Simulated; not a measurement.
# AgZr, a composed functional: a self-consistent calculation at fixed positions

Program: an electronic-structure code (development build), plane waves with its own PAW datasets. The cell is a known structure type with other elements put in, at an estimated volume. It was generated, and needn't be a real material.

## Input

Lengths are in Å, energies in eV and positions fractional. Keys for the starting density, mixing and convergence are left out.

```yaml
crystal:
  lattice:
    - [3.221004, 0.0, 0.0]
    - [0.0, 3.221004, 0.0]
    - [0.0, 0.0, 3.221004]
  atoms:
    - { symbol: Ag, position: [0.0, 0.0, 0.0] }
    - { symbol: Zr, position: [0.5, 0.5, 0.5] }
kpoints:
  mp_grid: { grid: [4, 4, 4], shift: [0, 0, 0] }
magnetization:
  spin_polarized: false
scf:
  occupations: { method: fermi_dirac }
hamiltonian:
  pseudopotentials: { kind: paw }
  xc:
    exchange: pbe
    correlation: pbe
    exx: { coeff: 0.361, omega: 0.305 }
basis:
  ecutwfc: 420
```

## Result

The hybrid ran on the mesh above. Its free energy and density were then corrected to a 6×6×6 mesh, by adding the change that a PBE run showed between the two meshes.

- Free energy: -11781.4933 eV per cell, -5890.7466 eV per atom (its zero depends on the PAW datasets)
- Valence electrons: 31
- k-points at the start of the run: 10
- Spin: not polarised

Electrons near each atom are the smooth valence density's integral over a sphere (radii in Å: Ag 1.40, Zr 1.40). The spheres may overlap, only waves up to 11 Å⁻¹ are summed, and the values aren't ionic charges.

| Atom | Electrons |
|---|---|
| Ag 1 | 18.61 |
| Zr 2 | 10.19 |

Long-wave Fourier components of the smooth valence density, as the integral over the cell of the density times exp(-iG·r), in electrons:

| h k l | d, Å | Re | Im |
|---|---|---|---|
| 0 0 1 | 3.221 | 6.92 | 0.00 |
| 0 1 0 | 3.221 | 6.92 | 0.00 |
| 1 0 0 | 3.221 | 6.92 | 0.00 |
| 0 1 1 | 2.278 | 13.8 | 0.00 |
| 0 1 -1 | 2.278 | 13.8 | 0.00 |
| 1 0 1 | 2.278 | 13.8 | 0.00 |
| 1 0 -1 | 2.278 | 13.8 | 0.00 |
| 1 1 0 | 2.278 | 13.8 | 0.00 |
| 1 -1 0 | 2.278 | 13.8 | 0.00 |
| 1 1 1 | 1.860 | 4.71 | 0.00 |
| 1 1 -1 | 1.860 | 4.71 | 0.00 |
| 1 -1 1 | 1.860 | 4.71 | 0.00 |
| 1 -1 -1 | 1.860 | 4.71 | 0.00 |
| 0 0 2 | 1.611 | 7.67 | 0.00 |

This state isn't known to be the ground state.
